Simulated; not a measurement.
# Zn2F4, PBE: a self-consistent calculation at fixed positions

Program: an electronic-structure code (development build), plane waves with its own PAW datasets. The cell matches entry 9009079 of the Crystallography Open Database, at 1.024 times its volume per atom.

## Input

Lengths are in Å, energies in eV and positions fractional. Keys for the starting density, mixing and convergence are left out.

```yaml
crystal:
  lattice:
    - [4.740592, 0.0, 0.0]
    - [0.0, 4.740592, 0.0]
    - [0.0, 0.0, 3.158278]
  atoms:
    - { symbol: Zn, position: [0.0, 0.0, 0.0] }
    - { symbol: Zn, position: [0.5, 0.5, 0.5] }
    - { symbol: F, position: [0.303, 0.303, 0.0] }
    - { symbol: F, position: [0.197, 0.803, 0.5] }
    - { symbol: F, position: [0.697, 0.697, 0.0] }
    - { symbol: F, position: [0.803, 0.197, 0.5] }
kpoints:
  mp_grid: { grid: [4, 4, 6], shift: [0.5, 0.5, 0.5] }
magnetization:
  spin_polarized: false
scf:
  occupations: { method: fermi_dirac }
  lower_state_search: "off"
hamiltonian:
  pseudopotentials: { kind: paw }
  xc: pbe
basis:
  ecutwfc: 420
```

## Result

- Free energy: -9874.1752 eV per cell, -1645.6959 eV per atom (its zero depends on the PAW datasets)
- Energy extrapolated to zero smearing: -9874.1752 eV per cell
- Valence electrons: 52
- k-points at the start of the run: 9
- Spin: not polarised

Electrons near each atom are the smooth valence density's integral over a sphere (radii in Å: Zn 1.40, F 0.96). The spheres may overlap, only waves up to 11 Å⁻¹ are summed, and the values aren't ionic charges.

| Atom | Electrons |
|---|---|
| Zn 1 | 11.50 |
| Zn 2 | 11.50 |
| F 3 | 6.74 |
| F 4 | 6.74 |
| F 5 | 6.74 |
| F 6 | 6.74 |

Long-wave Fourier components of the smooth valence density, as its integral over the cell times exp(-iG·r), in electrons:

| h k l | d, Å | Re | Im |
|---|---|---|---|
| 1 1 0 | 3.352 | 20.0 | 0.00 |
| 1 -1 0 | 3.352 | 20.0 | 0.00 |
| 0 1 1 | 2.628 | 8.98 | 0.00 |
| 0 1 -1 | 2.628 | 8.98 | 0.00 |
| 1 0 1 | 2.628 | 8.98 | 0.00 |
| 1 0 -1 | 2.628 | 8.98 | 0.00 |
| 1 1 1 | 2.299 | -16.3 | 0.00 |
| 1 1 -1 | 2.299 | -16.3 | 0.00 |
| 1 -1 1 | 2.299 | 16.3 | 0.00 |
| 1 -1 -1 | 2.299 | 16.3 | 0.00 |
| 1 2 0 | 2.120 | 9.91 | 0.00 |
| 1 -2 0 | 2.120 | -9.91 | 0.00 |
| 2 1 0 | 2.120 | 9.91 | 0.00 |
| 2 -1 0 | 2.120 | -9.91 | 0.00 |

This state isn't known to be the ground state.
